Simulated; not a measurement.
# K4Ni2O4, r2SCAN +U: a self-consistent calculation at fixed positions

Program: an electronic-structure code (development build), plane waves with its own PAW datasets. The cell matches entry 1530497 of the Crystallography Open Database, at 0.960 times its volume per atom.

## Input

Lengths are in Å, energies in eV and positions fractional. Keys for the starting density, mixing and convergence are left out.

```yaml
crystal:
  lattice:
    - [0.0, 3.8999229, 0.0]
    - [1.94996145, -1.94996145, 6.33332956]
    - [-3.8999229, 0.0, 12.66665911]
  atoms:
    - { symbol: K, position: [0.3287, 0.6574, 0.3287] }
    - { symbol: K, position: [0.8287, 0.6574, 0.8287] }
    - { symbol: K, position: [0.1713, 0.3426, 0.1713] }
    - { symbol: K, position: [0.6713, 0.3426, 0.6713] }
    - { symbol: Ni, position: [0.0, 0.0, 0.0] }
    - { symbol: Ni, position: [0.5, 0.0, 0.5] }
    - { symbol: O, position: [0.4343, 0.8686, 0.4343] }
    - { symbol: O, position: [0.9343, 0.8686, 0.9343] }
    - { symbol: O, position: [0.0657, 0.1314, 0.0657] }
    - { symbol: O, position: [0.5657, 0.1314, 0.5657] }
kpoints:
  mp_grid: { grid: [5, 5, 3], shift: [0.0, 0.0, 0.0] }
magnetization:
  spin_polarized: true
scf:
  occupations: { method: fermi_dirac }
hamiltonian:
  pseudopotentials: { kind: paw }
  xc: r2scan
  hubbard:
    projectors: all-electron-ortho-atomic
    sites: [{ species: Ni, l: d, u_eff: 4.57 }]
basis:
  ecutwfc: 500
```

## Result

- Free energy: -20134.4389 eV per cell, -2013.4439 eV per atom (its zero depends on the PAW datasets)
- Energy extrapolated to zero smearing: -20134.4389 eV per cell
- Valence electrons: 96
- k-points at the start of the run: 38 (the crystal's symmetry wasn't imposed)
- Spin: collinear
- Total spin moment of the cell: about 0.0 μB

Electrons near each atom are the smooth valence density's integral over a sphere (radii in Å: K 1.40, Ni 1.38, O 0.95). The spheres may overlap, only waves up to 11 Å⁻¹ are summed, and the values aren't ionic charges. The spin moments are the program's own, from other spheres that don't overlap.

| Atom | Electrons | Spin moment, μB |
|---|---|---|
| K 1 | 7.87 | 0.00 |
| K 2 | 7.87 | 0.00 |
| K 3 | 7.87 | 0.00 |
| K 4 | 7.87 | 0.00 |
| Ni 5 | 18.81 | -1.41 |
| Ni 6 | 18.81 | 1.41 |
| O 7 | 5.73 | 0.22 |
| O 8 | 5.73 | -0.22 |
| O 9 | 5.73 | -0.22 |
| O 10 | 5.73 | 0.22 |

Long-wave Fourier components of the smooth valence density, as its integral over the cell times exp(-iG·r), in electrons:

| h k l | d, Å | Re | Im |
|---|---|---|---|
| 0 1 2 | 6.333 | 19.3 | 0.00 |
| 0 1 0 | 3.727 | 30.1 | 0.00 |
| 1 0 1 | 3.727 | 30.1 | 0.00 |
| 1 -1 -1 | 3.727 | 30.1 | 0.00 |
| 0 0 2 | 3.727 | 30.1 | 0.00 |
| 0 2 4 | 3.167 | -5.85 | 0.00 |
| 0 2 2 | 2.865 | 31.5 | 0.00 |
| 1 1 3 | 2.865 | 31.5 | 0.00 |
| 1 -2 -3 | 2.865 | 31.5 | 0.00 |
| 0 1 4 | 2.865 | 31.5 | 0.00 |
| 1 0 -1 | 2.758 | 61.4 | 0.00 |
| 1 -1 1 | 2.758 | 61.4 | 0.00 |
| 1 1 1 | 2.528 | 16.4 | 0.00 |
| 1 -2 -1 | 2.528 | 16.4 | 0.00 |

This state isn't known to be the ground state.
